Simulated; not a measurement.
# Yb2Sn6Lu3Tl9, a composed functional: a self-consistent calculation at fixed positions

Program: an electronic-structure code (development build), plane waves with its own PAW datasets. The cell is a stack of two films. It was generated, and needn't be a real material.

## Input

Lengths are in Å, energies in eV and positions fractional. Keys for the starting density, mixing and convergence are left out.

```yaml
crystal:
  lattice:
    - [4.963585, 0.020308, -0.013254]
    - [-0.020308, -4.885772, 0.058731]
    - [-0.067076, -0.297222, 24.203144]
  atoms:
    - { symbol: Yb, position: [0.978529, 0.957612, 0.051876] }
    - { symbol: Yb, position: [0.957195, 0.934172, 0.261001] }
    - { symbol: Sn, position: [0.998016, 0.432998, 0.153639] }
    - { symbol: Sn, position: [0.949253, 0.475287, 0.368993] }
    - { symbol: Sn, position: [0.441974, 0.447357, 0.046629] }
    - { symbol: Sn, position: [0.437097, 0.442715, 0.267419] }
    - { symbol: Sn, position: [0.497076, 0.918424, 0.162166] }
    - { symbol: Sn, position: [0.461514, 0.941651, 0.367567] }
    - { symbol: Lu, position: [0.767269, 0.651689, 0.483097] }
    - { symbol: Lu, position: [0.744904, 0.672299, 0.663824] }
    - { symbol: Lu, position: [0.735173, 0.635968, 0.846352] }
    - { symbol: Tl, position: [0.71788, 0.160134, 0.573643] }
    - { symbol: Tl, position: [0.763567, 0.162352, 0.757608] }
    - { symbol: Tl, position: [0.777936, 0.194366, 0.939009] }
    - { symbol: Tl, position: [0.267483, 0.168929, 0.482773] }
    - { symbol: Tl, position: [0.226703, 0.14579, 0.659965] }
    - { symbol: Tl, position: [0.216752, 0.10875, 0.844702] }
    - { symbol: Tl, position: [0.240431, 0.642913, 0.564512] }
    - { symbol: Tl, position: [0.29175, 0.630826, 0.756039] }
    - { symbol: Tl, position: [0.246971, 0.633345, 0.943422] }
kpoints:
  mp_grid: { grid: [4, 4, 1], shift: [0.0, 0.0, 0.0] }
magnetization:
  spin_polarized: false
scf:
  occupations: { method: fermi_dirac, width: 0.0336 }
  lower_state_search: "off"
hamiltonian:
  pseudopotentials: { kind: paw }
  xc: { exchange: b88, correlation: pbe }
basis:
  ecutwfc: 420
```

## Result

- Free energy: -211610.2160 eV per cell, -10580.5108 eV per atom (its zero depends on the PAW datasets)
- Energy extrapolated to zero smearing: -211610.1957 eV per cell
- Valence electrons: 324
- k-points at the start of the run: 10
- Spin: not polarised

Electrons near each atom are the smooth valence density's integral over a sphere (radii in Å: Yb 1.40, Sn 1.40, Lu 1.40, Tl 1.40). The spheres may overlap, only waves up to 11 Å⁻¹ are summed, and the values aren't ionic charges.

| Atom | Electrons |
|---|---|
| Yb 1 | 21.96 |
| Yb 2 | 21.95 |
| Sn 3 | 12.10 |
| Sn 4 | 12.14 |
| Sn 5 | 12.17 |
| Sn 6 | 12.10 |
| Sn 7 | 12.09 |
| Sn 8 | 12.10 |
| Lu 9 | 22.75 |
| Lu 10 | 22.73 |
| Lu 11 | 22.76 |
| Tl 12 | 11.36 |
| Tl 13 | 11.35 |
| Tl 14 | 11.34 |
| Tl 15 | 11.31 |
| Tl 16 | 11.30 |
| Tl 17 | 11.32 |
| Tl 18 | 11.36 |
| Tl 19 | 11.35 |
| Tl 20 | 11.33 |

Long-wave Fourier components of the smooth valence density, as its integral over the cell times exp(-iG·r), in electrons:

| h k l | d, Å | Re | Im |
|---|---|---|---|
| 0 0 1 | 24.198 | -4.97 | 12.1 |
| 0 0 2 | 12.099 | -3.85 | -3.95 |
| 0 0 3 | 8.066 | -6.73 | 5.87 |
| 0 0 4 | 6.049 | 8.02 | -14.1 |
| 1 0 0 | 4.963 | 19.7 | 34.1 |
| 0 1 0 | 4.885 | -6.85 | 34.1 |
| 1 0 -1 | 4.867 | 28.1 | 1.76 |
| 1 0 1 | 4.857 | -6.52 | -24.7 |
| 0 0 5 | 4.840 | -19.7 | -39.9 |
| 0 1 1 | 4.811 | 5.54 | -30.6 |
| 0 1 -1 | 4.766 | 17.5 | 11.6 |
| 1 0 -2 | 4.601 | 6.59 | 2.04 |
| 1 0 2 | 4.583 | -1.94 | -7.22 |
| 0 1 2 | 4.568 | -8.67 | -15.2 |

This state isn't known to be the ground state.
